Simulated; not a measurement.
# Ga2F6, PBE: a self-consistent calculation at fixed positions

Program: an electronic-structure code (development build), plane waves with its own PAW datasets. The cell matches entry 8100893 of the Crystallography Open Database, at 1.042 times its volume per atom.

## Input

Lengths are in Å, energies in eV and positions fractional. Keys for the starting density, mixing and convergence are left out.

```yaml
crystal:
  lattice:
    - [5.082078, 0.0, 0.0]
    - [-2.541039, 4.401209, 0.0]
    - [-2.541039, 1.46707, 4.390542]
  atoms:
    - { symbol: Ga, position: [0.0, 0.0, 0.0] }
    - { symbol: Ga, position: [0.5, 0.5, 0.5] }
    - { symbol: F, position: [0.1424, 0.6425, 0.2499] }
    - { symbol: F, position: [0.3575, 0.25, 0.2499] }
    - { symbol: F, position: [0.75, 0.8576, 0.2499] }
    - { symbol: F, position: [0.8576, 0.3575, 0.7501] }
    - { symbol: F, position: [0.6425, 0.75, 0.7501] }
    - { symbol: F, position: [0.25, 0.1424, 0.7501] }
kpoints:
  mp_grid: { grid: [4, 4, 4], shift: [0.0, 0.0, 0.0] }
magnetization:
  spin_polarized: false
scf:
  occupations: { method: fermi_dirac }
  lower_state_search: "off"
hamiltonian:
  pseudopotentials: { kind: paw }
  xc: pbe
basis:
  ecutwfc: 420
```

## Result

- Free energy: -12420.2903 eV per cell, -1552.5363 eV per atom (its zero depends on the PAW datasets)
- Energy extrapolated to zero smearing: -12420.2903 eV per cell
- Valence electrons: 68
- k-points at the start of the run: 14
- Spin: not polarised

Electrons near each atom are the smooth valence density's integral over a sphere (radii in Å: Ga 1.40, F 0.96). The spheres may overlap, only waves up to 11 Å⁻¹ are summed, and the values aren't ionic charges.

| Atom | Electrons |
|---|---|
| Ga 1 | 13.01 |
| Ga 2 | 13.00 |
| F 3 | 6.75 |
| F 4 | 6.75 |
| F 5 | 6.75 |
| F 6 | 6.75 |
| F 7 | 6.75 |
| F 8 | 6.75 |

Long-wave Fourier components of the smooth valence density, as its integral over the cell times exp(-iG·r), in electrons:

| h k l | d, Å | Re | Im |
|---|---|---|---|
| 0 0 1 | 4.391 | 0.02 | 0.00 |
| 0 1 1 | 3.659 | 26.0 | 0.00 |
| 1 -1 0 | 3.659 | 26.0 | 0.00 |
| 1 0 -1 | 3.659 | 26.0 | 0.00 |
| 0 1 -1 | 2.637 | 10.9 | 0.00 |
| 1 0 1 | 2.637 | 10.9 | 0.00 |
| 1 -1 -2 | 2.637 | 10.9 | 0.00 |
| 1 1 0 | 2.541 | 3.08 | 0.00 |
| 1 -2 -1 | 2.541 | 3.08 | 0.00 |
| 2 -1 -1 | 2.541 | 3.08 | 0.00 |
| 1 1 1 | 2.199 | 19.5 | 0.00 |
| 1 1 -1 | 2.199 | -19.6 | 0.00 |
| 1 -2 0 | 2.199 | 19.5 | 0.00 |
| 1 -2 -2 | 2.199 | -19.6 | 0.00 |

This state isn't known to be the ground state.
